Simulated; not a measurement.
# Si2Re2, a composed functional: a self-consistent calculation at fixed positions

Program: an electronic-structure code (development build), plane waves with its own PAW datasets. The cell is a known structure type with other elements put in, at an estimated volume. It was generated, and needn't be a real material.

## Input

Lengths are in Å, energies in eV and positions fractional. Keys for the starting density, mixing and convergence are left out.

```yaml
crystal:
  lattice:
    - [1.700136, 2.944717, 0.0]
    - [-1.700136, 2.944717, 0.0]
    - [0.0, 0.0, 5.580159]
  atoms:
    - { symbol: Si, position: [0.33333, 0.33334, 0.0] }
    - { symbol: Si, position: [0.66666, 0.66667, 0.5] }
    - { symbol: Re, position: [0.33333, 0.33334, 0.385] }
    - { symbol: Re, position: [0.66666, 0.66667, 0.885] }
kpoints:
  mp_grid: { grid: [6, 6, 3], shift: [0.0, 0.0, 0.0] }
magnetization:
  spin_polarized: false
scf:
  occupations: { method: methfessel_paxton, width: 0.236 }
  lower_state_search: "off"
hamiltonian:
  pseudopotentials: { kind: paw }
  xc:
    exchange: { pbe: { weight: 1.0, kappa: 1.181, mu: 0.2113 } }
    correlation: pbesol
basis:
  ecutwfc: 420
```

## Result

- Free energy: -23022.7936 eV per cell, -5755.6984 eV per atom (its zero depends on the PAW datasets)
- Energy extrapolated to zero smearing: -23022.7924 eV per cell
- Valence electrons: 38
- k-points at the start of the run: 14
- Spin: not polarised

Electrons near each atom are the smooth valence density's integral over a sphere (radii in Å: Si 1.40, Re 1.40). The spheres may overlap, only waves up to 11 Å⁻¹ are summed, and the values aren't ionic charges.

| Atom | Electrons |
|---|---|
| Si 1 | 5.88 |
| Si 2 | 5.88 |
| Re 3 | 14.76 |
| Re 4 | 14.76 |

Long-wave Fourier components of the smooth valence density, as the integral over the cell of the density times exp(-iG·r), in electrons:

| h k l | d, Å | Re | Im |
|---|---|---|---|
| 0 1 0 | 2.945 | -9.33 | 0.00 |
| 1 0 0 | 2.945 | -9.33 | 0.00 |
| 1 1 0 | 2.945 | -9.33 | 0.00 |
| 0 0 2 | 2.790 | 3.91 | 15.3 |
| 0 1 1 | 2.604 | -8.11 | 7.86 |
| 0 1 -1 | 2.604 | 8.11 | 7.86 |
| 1 0 1 | 2.604 | -8.11 | 7.86 |
| 1 0 -1 | 2.604 | 8.11 | 7.86 |
| 1 1 1 | 2.604 | 8.11 | -7.86 |
| 1 1 -1 | 2.604 | -8.11 | -7.86 |
| 0 1 2 | 2.025 | -0.71 | -4.73 |
| 0 1 -2 | 2.025 | -0.71 | 4.73 |
| 1 0 2 | 2.025 | -0.71 | -4.73 |
| 1 0 -2 | 2.025 | -0.71 | 4.73 |

This state isn't known to be the ground state.
